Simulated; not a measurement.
# OsBr6, r2SCAN: a self-consistent calculation at fixed positions

Program: an electronic-structure code (development build), plane waves with its own PAW datasets. The system is an isolated atom, molecule or cluster in a periodic box.

## Input

Lengths are in Å, energies in eV and positions fractional. Keys for the starting density, mixing and convergence are left out.

```yaml
crystal:
  lattice:
    - [12.242871, 0.0, 0.0]
    - [0.0, 12.575457, 0.0]
    - [0.0, 0.0, 12.209206]
  atoms:
    - { symbol: Os, position: [0.498373096, 0.497884507, 0.499225397] }
    - { symbol: Br, position: [0.381557948, 0.546878429, 0.346311228] }
    - { symbol: Br, position: [0.654641033, 0.576242376, 0.403784881] }
    - { symbol: Br, position: [0.609964222, 0.451212782, 0.653688772] }
    - { symbol: Br, position: [0.345358967, 0.422980403, 0.58611813] }
    - { symbol: Br, position: [0.541122756, 0.336225166, 0.408953567] }
    - { symbol: Br, position: [0.456530193, 0.663774834, 0.576393292] }
kpoints:
  mp_grid: { grid: [1, 1, 1], shift: [0.0, 0.0, 0.0] }
magnetization:
  spin_polarized: false
scf:
  occupations: { method: fermi_dirac }
  lower_state_search: "off"
hamiltonian:
  pseudopotentials: { kind: paw }
  xc: r2scan
basis:
  ecutwfc: 500
```

## Result

- Free energy: -28154.4763 eV per cell, -4022.0680 eV per atom (its zero depends on the PAW datasets)
- Energy extrapolated to zero smearing: -28154.2599 eV per cell
- Valence electrons: 58
- k-points at the start of the run: 1
- Spin: not polarised

Electrons near each atom are the smooth valence density's integral over a sphere (radii in Å: Os 1.40, Br 1.40). The spheres may overlap, only waves up to 11 Å⁻¹ are summed, and the values aren't ionic charges.

| Atom | Electrons |
|---|---|
| Os 1 | 14.95 |
| Br 2 | 6.10 |
| Br 3 | 6.08 |
| Br 4 | 6.10 |
| Br 5 | 6.14 |
| Br 6 | 6.12 |
| Br 7 | 6.14 |

Long-wave Fourier components of the smooth valence density, as its integral over the cell times exp(-iG·r), in electrons:

| h k l | d, Å | Re | Im |
|---|---|---|---|
| 0 1 0 | 12.575 | -46.7 | -0.29 |
| 1 0 0 | 12.243 | -45.6 | -0.50 |
| 0 0 1 | 12.209 | -45.5 | -1.00 |
| 1 1 0 | 8.772 | 36.8 | 0.77 |
| 1 -1 0 | 8.772 | 35.9 | 0.09 |
| 0 1 1 | 8.760 | 37.4 | 0.79 |
| 0 1 -1 | 8.760 | 35.7 | -0.60 |
| 1 0 1 | 8.645 | 36.9 | 1.20 |
| 1 0 -1 | 8.645 | 36.0 | 0.01 |
| 1 1 1 | 7.124 | -27.3 | -0.91 |
| 1 1 -1 | 7.124 | -30.6 | -0.27 |
| 1 -1 1 | 7.124 | -29.7 | -0.74 |
| 1 -1 -1 | 7.124 | -28.9 | -0.02 |
| 0 2 0 | 6.288 | 24.3 | 0.48 |

This state isn't known to be the ground state.
